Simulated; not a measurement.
# Pb2I3Se, a composed functional: a self-consistent calculation at fixed positions

Program: an electronic-structure code (development build), plane waves with its own PAW datasets. The cell is a crystal's, with a point defect. It was generated, and needn't be a real material.

## Input

Lengths are in Å, energies in eV and positions fractional. Keys for the starting density, mixing and convergence are left out.

```yaml
crystal:
  lattice:
    - [4.425521, 0.000851, -0.001169]
    - [-2.212024, 3.833782, 0.000937]
    - [-2.216095, 1.278889, 13.571844]
  atoms:
    - { symbol: Pb, position: [0.981943, 0.981595, 0.996185] }
    - { symbol: Pb, position: [0.502786, 0.494598, 0.500187] }
    - { symbol: I, position: [0.124819, 0.882013, 0.371632] }
    - { symbol: Se, position: [0.869525, 0.12866, 0.626711] }
    - { symbol: I, position: [0.296177, 0.732222, 0.866394] }
    - { symbol: I, position: [0.735158, 0.296058, 0.137344] }
kpoints:
  mp_grid: { grid: [5, 5, 2], shift: [0.0, 0.0, 0.0] }
magnetization:
  spin_polarized: false
scf:
  occupations: { method: gaussian, width: 0.1152 }
  lower_state_search: "off"
hamiltonian:
  pseudopotentials: { kind: paw }
  xc: { exchange: { rpw86: 0.26, b88: 0.74 }, correlation: lyp }
basis:
  ecutwfc: 420
```

## Result

- Free energy: -51994.7096 eV per cell, -8665.7849 eV per atom (its zero depends on the PAW datasets)
- Energy extrapolated to zero smearing: -51994.6943 eV per cell
- Valence electrons: 95
- k-points at the start of the run: 26
- Spin: not polarised

Electrons near each atom are the smooth valence density's integral over a sphere (radii in Å: Pb 1.40, I 1.40, Se 1.40). The spheres may overlap, only waves up to 11 Å⁻¹ are summed, and the values aren't ionic charges.

| Atom | Electrons |
|---|---|
| Pb 1 | 11.91 |
| Pb 2 | 11.88 |
| I 3 | 15.12 |
| Se 4 | 14.77 |
| I 5 | 15.12 |
| I 6 | 15.11 |

Long-wave Fourier components of the smooth valence density, as its integral over the cell times exp(-iG·r), in electrons:

| h k l | d, Å | Re | Im |
|---|---|---|---|
| 0 0 1 | 13.571 | -0.64 | -0.62 |
| 0 0 2 | 6.786 | 19.0 | 0.93 |
| 0 0 3 | 4.524 | -2.41 | 1.93 |
| 0 1 0 | 3.817 | 12.6 | 0.31 |
| 1 0 0 | 3.817 | 12.4 | 2.18 |
| 1 -1 -1 | 3.816 | 9.93 | 0.77 |
| 0 1 1 | 3.768 | -2.57 | 3.98 |
| 1 0 -1 | 3.768 | -1.78 | 2.10 |
| 1 -1 0 | 3.766 | -4.25 | 0.10 |
| 0 1 -1 | 3.588 | 7.78 | 0.91 |
| 1 -1 -2 | 3.587 | 5.39 | -1.67 |
| 1 0 1 | 3.587 | 7.83 | -1.11 |
| 0 1 2 | 3.469 | -38.2 | 3.57 |
| 1 0 -2 | 3.469 | -38.6 | 2.51 |

This state isn't known to be the ground state.
